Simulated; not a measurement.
# NdMn4Al8, PBE: a self-consistent calculation at fixed positions

Program: an electronic-structure code (development build), plane waves with its own PAW datasets. The cell is a slab in vacuum. It was generated, and needn't be a real material.

## Input

Lengths are in Å, energies in eV and positions fractional. Keys for the starting density, mixing and convergence are left out.

```yaml
crystal:
  lattice:
    - [6.77685, 0.0, 0.0]
    - [1.743751, -4.412496, 0.0]
    - [0.0, 0.0, 15.553957]
  atoms:
    - { symbol: Nd, position: [0.042819, 0.95231, 0.04281] }
    - { symbol: Mn, position: [0.036036, 0.15371, 0.244775] }
    - { symbol: Mn, position: [0.495612, 0.442205, 0.05999] }
    - { symbol: Mn, position: [0.045959, 0.695474, 0.236388] }
    - { symbol: Mn, position: [0.477633, 0.937725, 0.044983] }
    - { symbol: Al, position: [0.775021, 0.083369, 0.356988] }
    - { symbol: Al, position: [0.227716, 0.890814, 0.376395] }
    - { symbol: Al, position: [0.232058, 0.340756, 0.133971] }
    - { symbol: Al, position: [0.804505, 0.556708, 0.127461] }
    - { symbol: Al, position: [0.328587, 0.814882, 0.18088] }
    - { symbol: Al, position: [0.672759, 0.082785, 0.180432] }
    - { symbol: Al, position: [0.654061, 0.588207, 0.311306] }
    - { symbol: Al, position: [0.336446, 0.249865, 0.32481] }
kpoints:
  mp_grid: { grid: [3, 4, 1], shift: [0.5, 0.5, 0.0] }
magnetization:
  spin_polarized: false
scf:
  occupations: { method: fermi_dirac }
  lower_state_search: "off"
hamiltonian:
  pseudopotentials: { kind: paw }
  xc: pbe
basis:
  ecutwfc: 420
```

## Result

- Free energy: -27218.6446 eV per cell, -2093.7419 eV per atom (its zero depends on the PAW datasets)
- Energy extrapolated to zero smearing: -27218.1451 eV per cell
- Valence electrons: 98
- k-points at the start of the run: 6
- Spin: not polarised

Electrons near each atom are the smooth valence density's integral over a sphere (radii in Å: Nd 1.40, Mn 1.40, Al 1.40). The spheres may overlap, only waves up to 11 Å⁻¹ are summed, and the values aren't ionic charges.

| Atom | Electrons |
|---|---|
| Nd 1 | 11.62 |
| Mn 2 | 15.13 |
| Mn 3 | 14.74 |
| Mn 4 | 15.04 |
| Mn 5 | 14.64 |
| Al 6 | 2.12 |
| Al 7 | 2.12 |
| Al 8 | 2.78 |
| Al 9 | 2.35 |
| Al 10 | 2.70 |
| Al 11 | 2.27 |
| Al 12 | 2.05 |
| Al 13 | 2.18 |

Long-wave Fourier components of the smooth valence density, as its integral over the cell times exp(-iG·r), in electrons:

| h k l | d, Å | Re | Im |
|---|---|---|---|
| 0 0 1 | 15.554 | 42.8 | -61.3 |
| 0 0 2 | 7.777 | -2.36 | -27.2 |
| 1 0 0 | 6.303 | 7.44 | -12.6 |
| 1 0 1 | 5.841 | -21.7 | -23.0 |
| 1 0 -1 | 5.841 | -4.96 | 12.6 |
| 0 0 3 | 5.185 | 16.6 | -6.01 |
| 1 0 2 | 4.896 | -38.1 | 9.23 |
| 1 0 -2 | 4.896 | -31.4 | -5.09 |
| 1 1 0 | 4.468 | 13.7 | -1.20 |
| 0 1 0 | 4.412 | 12.5 | 3.95 |
| 1 1 1 | 4.294 | 8.05 | -8.05 |
| 1 1 -1 | 4.294 | 7.34 | 6.66 |
| 0 1 1 | 4.245 | 8.26 | -1.26 |
| 0 1 -1 | 4.245 | 5.45 | 8.64 |

This state isn't known to be the ground state.
